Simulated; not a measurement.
# Cs4F8O2Te2, PBE: a self-consistent calculation at fixed positions

Program: an electronic-structure code (development build), plane waves with its own PAW datasets. The cell matches entry 1536079 of the Crystallography Open Database, at 1.019 times its volume per atom.

## Input

Lengths are in Å, energies in eV and positions fractional. Keys for the starting density, mixing and convergence are left out.

```yaml
crystal:
  lattice:
    - [6.736379, 0.0, 0.0]
    - [3.368189, -7.365443, 0.0]
    - [0.0, 0.0, -7.21522]
  atoms:
    - { symbol: Cs, position: [0.56461, 0.87078, 0.75] }
    - { symbol: Cs, position: [0.43539, 0.12922, 0.25] }
    - { symbol: F, position: [0.114, 0.2166, 0.9481] }
    - { symbol: F, position: [0.886, 0.7834, 0.4481] }
    - { symbol: F, position: [0.3306, 0.7834, 0.0519] }
    - { symbol: F, position: [0.6694, 0.2166, 0.5519] }
    - { symbol: F, position: [0.886, 0.7834, 0.0519] }
    - { symbol: F, position: [0.114, 0.2166, 0.5519] }
    - { symbol: F, position: [0.6694, 0.2166, 0.9481] }
    - { symbol: F, position: [0.3306, 0.7834, 0.4481] }
    - { symbol: Cs, position: [0.24244, 0.51512, 0.75] }
    - { symbol: Cs, position: [0.75756, 0.48488, 0.25] }
    - { symbol: O, position: [0.7729, 0.4542, 0.75] }
    - { symbol: O, position: [0.2271, 0.5458, 0.25] }
    - { symbol: Te, position: [0.89406, 0.21188, 0.75] }
    - { symbol: Te, position: [0.10594, 0.78812, 0.25] }
kpoints:
  mp_grid: { grid: [3, 3, 3], shift: [0.0, 0.0, 0.5] }
magnetization:
  spin_polarized: false
scf:
  occupations: { method: fermi_dirac }
  lower_state_search: "off"
hamiltonian:
  pseudopotentials: { kind: paw }
  xc: pbe
basis:
  ecutwfc: 420
```

## Result

- Free energy: -44254.2157 eV per cell, -2765.8885 eV per atom (its zero depends on the PAW datasets)
- Energy extrapolated to zero smearing: -44254.2157 eV per cell
- Valence electrons: 136
- k-points at the start of the run: 8
- Spin: not polarised

Electrons near each atom are the smooth valence density's integral over a sphere (radii in Å: Cs 1.40, F 0.96, O 0.95, Te 1.40). The spheres may overlap, only waves up to 11 Å⁻¹ are summed, and the values aren't ionic charges.

| Atom | Electrons |
|---|---|
| Cs 1 | 6.70 |
| Cs 2 | 6.70 |
| F 3 | 6.70 |
| F 4 | 6.70 |
| F 5 | 6.70 |
| F 6 | 6.70 |
| F 7 | 6.70 |
| F 8 | 6.70 |
| F 9 | 6.70 |
| F 10 | 6.70 |
| Cs 11 | 6.69 |
| Cs 12 | 6.69 |
| O 13 | 5.74 |
| O 14 | 5.74 |
| Te 15 | 14.62 |
| Te 16 | 14.62 |

Long-wave Fourier components of the smooth valence density, as its integral over the cell times exp(-iG·r), in electrons:

| h k l | d, Å | Re | Im |
|---|---|---|---|
| 0 1 0 | 7.365 | 2.32 | 0.00 |
| 1 0 0 | 6.126 | 18.4 | 0.00 |
| 1 1 0 | 6.126 | 18.4 | 0.00 |
| 0 1 1 | 5.154 | 34.4 | 0.00 |
| 0 1 -1 | 5.154 | -34.4 | 0.00 |
| 1 0 1 | 4.670 | -21.0 | 0.00 |
| 1 0 -1 | 4.670 | 21.0 | 0.00 |
| 1 1 1 | 4.670 | 21.0 | 0.00 |
| 1 1 -1 | 4.670 | -21.0 | 0.00 |
| 1 2 0 | 3.968 | -21.8 | 0.00 |
| 1 -1 0 | 3.968 | -21.8 | 0.00 |
| 0 2 0 | 3.683 | -46.0 | 0.00 |
| 0 0 2 | 3.608 | -9.43 | 0.00 |
| 1 2 1 | 3.477 | 27.0 | 0.00 |

This state isn't known to be the ground state.
